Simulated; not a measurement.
# Be2, PBEsol: a self-consistent calculation at fixed positions

Program: an electronic-structure code (development build), plane waves with its own PAW datasets. The cell is a crystal's, with a point defect. It was generated, and needn't be a real material.

## Input

Lengths are in Å, energies in eV and positions fractional. Keys for the starting density, mixing and convergence are left out.

```yaml
crystal:
  lattice:
    - [-0.007193, 2.386144, 2.390154]
    - [2.345304, 0.005486, 2.377475]
    - [2.357521, 2.385681, -0.00673]
  atoms:
    - { symbol: Be, position: [0.275344, 0.174424, 0.241782] }
    - { symbol: Be, position: [0.682509, 0.8164, 0.786156] }
kpoints:
  mp_grid: { grid: [6, 7, 7], shift: [0.5, 0.5, 0.0] }
magnetization:
  spin_polarized: false
scf:
  occupations: { method: gaussian, width: 0.0243 }
  lower_state_search: "off"
hamiltonian:
  pseudopotentials: { kind: paw }
  xc: pbesol
basis:
  ecutwfc: 420
```

## Result

- Free energy: -177.9359 eV per cell, -88.9679 eV per atom (its zero depends on the PAW datasets)
- Energy extrapolated to zero smearing: -177.9358 eV per cell
- Valence electrons: 4
- k-points at the start of the run: 147
- Spin: not polarised

Electrons near each atom are the smooth valence density's integral over a sphere (radii in Å: Be 1.31). The spheres may overlap, only waves up to 11 Å⁻¹ are summed, and the values aren't ionic charges.

| Atom | Electrons |
|---|---|
| Be 1 | 1.64 |
| Be 2 | 1.64 |

Long-wave Fourier components of the smooth valence density, as its integral over the cell times exp(-iG·r), in electrons:

| h k l | d, Å | Re | Im |
|---|---|---|---|
| 1 0 0 | 2.750 | -0.30 | -0.04 |
| 0 0 1 | 2.750 | 0.17 | -0.01 |
| 1 1 1 | 2.739 | -0.30 | -0.02 |
| 0 1 0 | 2.731 | 0.42 | 0.01 |
| 1 1 0 | 2.387 | -0.31 | -0.05 |
| 1 0 1 | 2.383 | -0.31 | -0.01 |
| 0 1 1 | 2.355 | -0.09 | 0.01 |
| 2 1 1 | 1.689 | -0.06 | -0.01 |
| 0 1 -1 | 1.684 | -0.06 | -0.01 |
| 1 0 -1 | 1.683 | -0.13 | -0.03 |
| 1 1 2 | 1.677 | -0.13 | 0.00 |
| 1 -1 0 | 1.673 | -0.11 | -0.01 |
| 1 2 1 | 1.670 | -0.11 | -0.01 |
| 2 1 0 | 1.441 | 0.02 | 0.01 |

This state isn't known to be the ground state.
